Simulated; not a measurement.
# I2Cl2Br2, a composed functional: a self-consistent calculation at fixed positions

Program: an electronic-structure code (development build), plane waves with its own PAW datasets. The cell is a known structure type with other elements put in, then strained and with its atoms displaced. It was generated, and needn't be a real material.

## Input

Lengths are in Å, energies in eV and positions fractional. Keys for the starting density, mixing and convergence are left out.

```yaml
crystal:
  lattice:
    - [4.298708, -0.0551, -0.028421]
    - [-0.04914, 3.980672, 0.007241]
    - [-0.060709, 0.017343, 9.557491]
  atoms:
    - { symbol: I, position: [0.999253, 0.488056, 0.109401] }
    - { symbol: I, position: [0.500145, 0.026401, 0.874058] }
    - { symbol: Cl, position: [0.019263, 0.985449, 0.983292] }
    - { symbol: Cl, position: [0.487938, 0.523138, 0.02707] }
    - { symbol: Br, position: [0.021537, 0.996943, 0.328135] }
    - { symbol: Br, position: [0.498094, 0.491186, 0.674793] }
kpoints:
  mp_grid: { grid: [4, 5, 2], shift: [0.0, 0.5, 0.5] }
magnetization:
  spin_polarized: false
scf:
  occupations: { method: fermi_dirac, width: 0.0415 }
  lower_state_search: "off"
hamiltonian:
  pseudopotentials: { kind: paw }
  xc: { exchange: r2scan, correlation: pbe }
basis:
  ecutwfc: 500
```

## Result

- Free energy: -22794.2524 eV per cell, -3799.0421 eV per atom (its zero depends on the PAW datasets)
- Energy extrapolated to zero smearing: -22794.2446 eV per cell
- Valence electrons: 62
- k-points at the start of the run: 20
- Spin: not polarised

Electrons near each atom are the smooth valence density's integral over a sphere (radii in Å: I 1.40, Cl 1.28, Br 1.40). The spheres may overlap, only waves up to 11 Å⁻¹ are summed, and the values aren't ionic charges.

| Atom | Electrons |
|---|---|
| I 1 | 15.49 |
| I 2 | 15.37 |
| Cl 3 | 6.85 |
| Cl 4 | 6.82 |
| Br 5 | 6.08 |
| Br 6 | 6.09 |

Long-wave Fourier components of the smooth valence density, as its integral over the cell times exp(-iG·r), in electrons:

| h k l | d, Å | Re | Im |
|---|---|---|---|
| 0 0 1 | 9.557 | 30.2 | 0.84 |
| 0 0 2 | 4.778 | 6.87 | -0.15 |
| 1 0 0 | 4.297 | -0.01 | -1.58 |
| 0 1 0 | 3.980 | 0.02 | -2.00 |
| 1 0 -1 | 3.938 | 1.20 | 21.8 |
| 1 0 1 | 3.901 | 0.35 | -22.8 |
| 0 1 1 | 3.678 | 0.29 | 8.73 |
| 0 1 -1 | 3.670 | -2.00 | -10.6 |
| 1 0 -2 | 3.216 | 2.06 | 13.3 |
| 0 0 3 | 3.186 | 0.70 | -2.80 |
| 1 0 2 | 3.175 | 2.76 | -14.1 |
| 0 1 2 | 3.063 | -1.04 | 27.5 |
| 0 1 -2 | 3.053 | -2.76 | -26.1 |
| 1 -1 0 | 2.957 | -7.54 | -1.47 |

This state isn't known to be the ground state.
